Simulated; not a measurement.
# Co9Eu3, r2SCAN +U: a self-consistent calculation at fixed positions

Program: an electronic-structure code (development build), plane waves with its own PAW datasets. The cell is a known structure type with other elements put in, at an estimated volume. It was generated, and needn't be a real material.

## Input

Lengths are in Å, energies in eV and positions fractional. Keys for the starting density, mixing and convergence are left out.

```yaml
crystal:
  lattice:
    - [5.516057, 0.0, 0.0]
    - [-2.758028, 4.777046, 0.0]
    - [-2.758028, 1.592345, 9.192632]
  atoms:
    - { symbol: Co, position: [0.56867, 0.43133, 0.22959] }
    - { symbol: Co, position: [0.56867, 0.90775, 0.22959] }
    - { symbol: Co, position: [0.09225, 0.43133, 0.22959] }
    - { symbol: Co, position: [0.43133, 0.56867, 0.77041] }
    - { symbol: Co, position: [0.90775, 0.56867, 0.77041] }
    - { symbol: Co, position: [0.43133, 0.09225, 0.77041] }
    - { symbol: Eu, position: [0.13442, 0.86558, 0.40326] }
    - { symbol: Eu, position: [0.86558, 0.13442, 0.59674] }
    - { symbol: Co, position: [0.33243, 0.66757, 0.99729] }
    - { symbol: Co, position: [0.66757, 0.33243, 0.00271] }
    - { symbol: Co, position: [0.5, 0.5, 0.5] }
    - { symbol: Eu, position: [0.0, 0.0, 0.0] }
kpoints:
  mp_grid: { grid: [4, 4, 2], shift: [0.5, 0.5, 0.5] }
magnetization:
  spin_polarized: false
scf:
  occupations: { method: methfessel_paxton, width: 0.0161 }
hamiltonian:
  pseudopotentials: { kind: paw }
  xc: r2scan
  hubbard:
    projectors: all-electron-ortho-atomic
    sites:
      - { species: Co, l: d, u_eff: 6.47 }
      - { species: Eu, l: f, u_eff: 4.3 }
basis:
  ecutwfc: 500
```

## Result

- Free energy: -72456.6972 eV per cell, -6038.0581 eV per atom (its zero depends on the PAW datasets)
- Energy extrapolated to zero smearing: -72456.6973 eV per cell
- Valence electrons: 204
- k-points at the start of the run: 16 (the crystal's symmetry wasn't imposed)
- Spin: not polarised

Electrons near each atom are the smooth valence density's integral over a sphere (radii in Å: Co 1.39, Eu 1.40). The spheres may overlap, only waves up to 11 Å⁻¹ are summed, and the values aren't ionic charges.

| Atom | Electrons |
|---|---|
| Co 1 | 16.30 |
| Co 2 | 16.29 |
| Co 3 | 16.31 |
| Co 4 | 16.30 |
| Co 5 | 16.31 |
| Co 6 | 16.29 |
| Eu 7 | 14.57 |
| Eu 8 | 14.57 |
| Co 9 | 16.39 |
| Co 10 | 16.39 |
| Co 11 | 16.15 |
| Eu 12 | 14.44 |

Eigenvalues of the Hubbard occupation matrices (for one spin):

- Co 1 3d: 0.05 0.93 0.95 0.98 0.98
- Co 2 3d: 0.06 0.93 0.95 0.98 0.98
- Co 3 3d: 0.05 0.94 0.95 0.97 0.98
- Co 4 3d: 0.05 0.93 0.95 0.98 0.98
- Co 5 3d: 0.05 0.94 0.95 0.97 0.98
- Co 6 3d: 0.06 0.93 0.95 0.98 0.98
- Eu 7 4f: 0.01 0.01 0.01 0.04 1.00 1.00 1.00
- Eu 8 4f: 0.01 0.01 0.01 0.04 1.00 1.00 1.00
- Co 9 3d: 0.06 0.94 0.95 0.97 0.98
- Co 10 3d: 0.06 0.94 0.95 0.97 0.98
- Co 11 3d: 0.05 0.93 0.95 0.97 0.98
- Eu 12 4f: 0.01 0.01 0.01 0.04 1.00 1.00 1.00

Long-wave Fourier components of the smooth valence density, as its integral over the cell times exp(-iG·r), in electrons:

| h k l | d, Å | Re | Im |
|---|---|---|---|
| 0 0 1 | 9.193 | 18.9 | 0.00 |
| 0 1 0 | 4.707 | -28.9 | 0.00 |
| 1 0 0 | 4.707 | -29.0 | 0.00 |
| 1 -1 -1 | 4.707 | -28.9 | 0.00 |
| 0 0 2 | 4.596 | -20.0 | 0.00 |
| 1 0 -1 | 4.514 | -2.83 | 0.00 |
| 1 -1 0 | 4.514 | -2.79 | 0.00 |
| 0 1 1 | 4.514 | -2.77 | 0.00 |
| 0 1 -1 | 3.927 | -5.88 | 0.00 |
| 1 0 1 | 3.927 | -5.85 | 0.00 |
| 1 -1 -2 | 3.927 | -5.82 | 0.00 |
| 1 0 -2 | 3.611 | -3.40 | 0.00 |
| 1 -1 1 | 3.611 | -3.36 | 0.00 |
| 0 1 2 | 3.611 | -3.50 | 0.00 |

This state isn't known to be the ground state.
